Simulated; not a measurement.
# ZrCs2Cl6, r2SCAN: a self-consistent calculation at fixed positions

Program: an electronic-structure code (development build), plane waves with its own PAW datasets. The cell is a slab in vacuum. It was generated, and needn't be a real material.

## Input

Lengths are in Å, energies in eV and positions fractional. Keys for the starting density, mixing and convergence are left out.

```yaml
crystal:
  lattice:
    - [7.219349, 0.0, 0.0]
    - [-3.56012, -6.117352, 0.0]
    - [0.0, 0.0, 20.0098038]
  atoms:
    - { symbol: Zr, position: [0.196425, 0.85791, 0.50342191] }
    - { symbol: Cs, position: [0.552452, 0.526911, 0.57520823] }
    - { symbol: Cs, position: [0.854198, 0.184487, 0.42479177] }
    - { symbol: Cl, position: [0.537677, 0.02606, 0.56955231] }
    - { symbol: Cl, position: [0.340451, 0.683634, 0.43478423] }
    - { symbol: Cl, position: [0.883354, 0.702399, 0.43209358] }
    - { symbol: Cl, position: [0.051934, 0.017302, 0.57253189] }
    - { symbol: Cl, position: [0.061886, 0.539002, 0.56944407] }
    - { symbol: Cl, position: [0.338626, 0.166016, 0.43186816] }
kpoints:
  mp_grid: { grid: [3, 3, 1], shift: [0.5, 0.0, 0.0] }
magnetization:
  spin_polarized: false
scf:
  occupations: { method: gaussian, width: 0.0681 }
  lower_state_search: "off"
hamiltonian:
  pseudopotentials: { kind: paw }
  xc: r2scan
efield:
  axis: 3
  dipole_correction: true
basis:
  ecutwfc: 500
```

## Result

- Free energy: -22088.0323 eV per cell, -2454.2258 eV per atom (its zero depends on the PAW datasets)
- Energy extrapolated to zero smearing: -22088.0323 eV per cell
- Valence electrons: 72
- k-points at the start of the run: 5
- Spin: not polarised

Electrons near each atom are the smooth valence density's integral over a sphere (radii in Å: Zr 1.40, Cs 1.40, Cl 1.28). The spheres may overlap, only waves up to 11 Å⁻¹ are summed, and the values aren't ionic charges.

| Atom | Electrons |
|---|---|
| Zr 1 | 10.19 |
| Cs 2 | 6.68 |
| Cs 3 | 6.68 |
| Cl 4 | 6.27 |
| Cl 5 | 6.30 |
| Cl 6 | 6.29 |
| Cl 7 | 6.32 |
| Cl 8 | 6.31 |
| Cl 9 | 6.31 |

Long-wave Fourier components of the smooth valence density, as its integral over the cell times exp(-iG·r), in electrons:

| h k l | d, Å | Re | Im |
|---|---|---|---|
| 0 0 1 | 20.010 | -64.9 | 0.66 |
| 0 0 2 | 10.005 | 46.2 | -1.02 |
| 0 0 3 | 6.670 | -22.0 | 0.94 |
| 1 0 0 | 6.240 | 4.42 | -10.8 |
| 1 -1 0 | 6.196 | -5.92 | -9.28 |
| 0 1 0 | 6.117 | 7.11 | 8.50 |
| 1 0 1 | 5.957 | -3.91 | 9.28 |
| 1 0 -1 | 5.957 | -4.48 | 11.9 |
| 1 -1 1 | 5.918 | 6.60 | 9.86 |
| 1 -1 -1 | 5.918 | 5.11 | 8.28 |
| 0 1 1 | 5.850 | -7.66 | -9.16 |
| 0 1 -1 | 5.850 | -6.08 | -7.65 |
| 1 0 2 | 5.294 | 3.20 | -8.03 |
| 1 0 -2 | 5.294 | 3.99 | -12.1 |

This state isn't known to be the ground state.
